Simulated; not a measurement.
# Ba2FeMoO6, r2SCAN: a self-consistent calculation at fixed positions

Program: an electronic-structure code (development build), plane waves with its own PAW datasets. The cell is disordered. It was generated, and needn't be a real material.

## Input

Lengths are in Å, energies in eV and positions fractional. Keys for the starting density, mixing and convergence are left out.

```yaml
crystal:
  lattice:
    - [4.630156, -0.421724, 0.315753]
    - [-0.125585, 5.970097, -0.585709]
    - [0.26509, -0.852675, 5.182948]
  atoms:
    - { symbol: Ba, position: [0.89262, 0.442853, 0.374559] }
    - { symbol: Ba, position: [0.401187, 0.864004, 0.184583] }
    - { symbol: Fe, position: [0.963315, 0.982382, 0.889725] }
    - { symbol: Mo, position: [0.562639, 0.215044, 0.808591] }
    - { symbol: O, position: [0.647653, 0.814601, 0.646587] }
    - { symbol: O, position: [0.194305, 0.43011, 0.926497] }
    - { symbol: O, position: [0.357481, 0.297234, 0.467699] }
    - { symbol: O, position: [0.076882, 0.640647, 0.825429] }
    - { symbol: O, position: [0.87146, 0.874464, 0.39456] }
    - { symbol: O, position: [0.397658, 0.611956, 0.513029] }
kpoints:
  mp_grid: { grid: [4, 3, 4], shift: [0.0, 0.5, 0.0] }
magnetization:
  spin_polarized: false
scf:
  occupations: { method: fermi_dirac, width: 0.0669 }
  lower_state_search: "off"
hamiltonian:
  pseudopotentials: { kind: paw }
  xc: r2scan
basis:
  ecutwfc: 500
```

## Result

- Free energy: -24777.8996 eV per cell, -2477.7900 eV per atom (its zero depends on the PAW datasets)
- Energy extrapolated to zero smearing: -24777.8262 eV per cell
- Valence electrons: 86
- k-points at the start of the run: 26
- Spin: not polarised

Electrons near each atom are the smooth valence density's integral over a sphere (radii in Å: Ba 1.40, Fe 1.40, Mo 1.40, O 0.95). The spheres may overlap, only waves up to 11 Å⁻¹ are summed, and the values aren't ionic charges.

| Atom | Electrons |
|---|---|
| Ba 1 | 7.55 |
| Ba 2 | 7.53 |
| Fe 3 | 15.49 |
| Mo 4 | 12.33 |
| O 5 | 5.56 |
| O 6 | 5.53 |
| O 7 | 5.54 |
| O 8 | 5.54 |
| O 9 | 5.55 |
| O 10 | 5.53 |

Long-wave Fourier components of the smooth valence density, as its integral over the cell times exp(-iG·r), in electrons:

| h k l | d, Å | Re | Im |
|---|---|---|---|
| 0 1 0 | 5.774 | 6.54 | 2.29 |
| 0 0 1 | 5.052 | 1.79 | 15.9 |
| 1 0 0 | 4.602 | 2.95 | 0.57 |
| 0 1 -1 | 4.375 | 6.55 | -8.90 |
| 1 -1 0 | 3.762 | 6.81 | 3.77 |
| 1 0 1 | 3.596 | 8.92 | -1.73 |
| 1 1 0 | 3.455 | 3.34 | 20.0 |
| 1 -1 1 | 3.454 | -2.12 | 2.37 |
| 0 1 1 | 3.408 | 14.2 | 1.08 |
| 1 0 -1 | 3.236 | 14.1 | -4.28 |
| 1 1 -1 | 2.948 | 22.4 | -0.01 |
| 0 2 0 | 2.887 | 2.24 | 8.98 |
| 0 2 -1 | 2.825 | 1.83 | -0.36 |
| 1 1 1 | 2.765 | -7.19 | 9.23 |

This state isn't known to be the ground state.
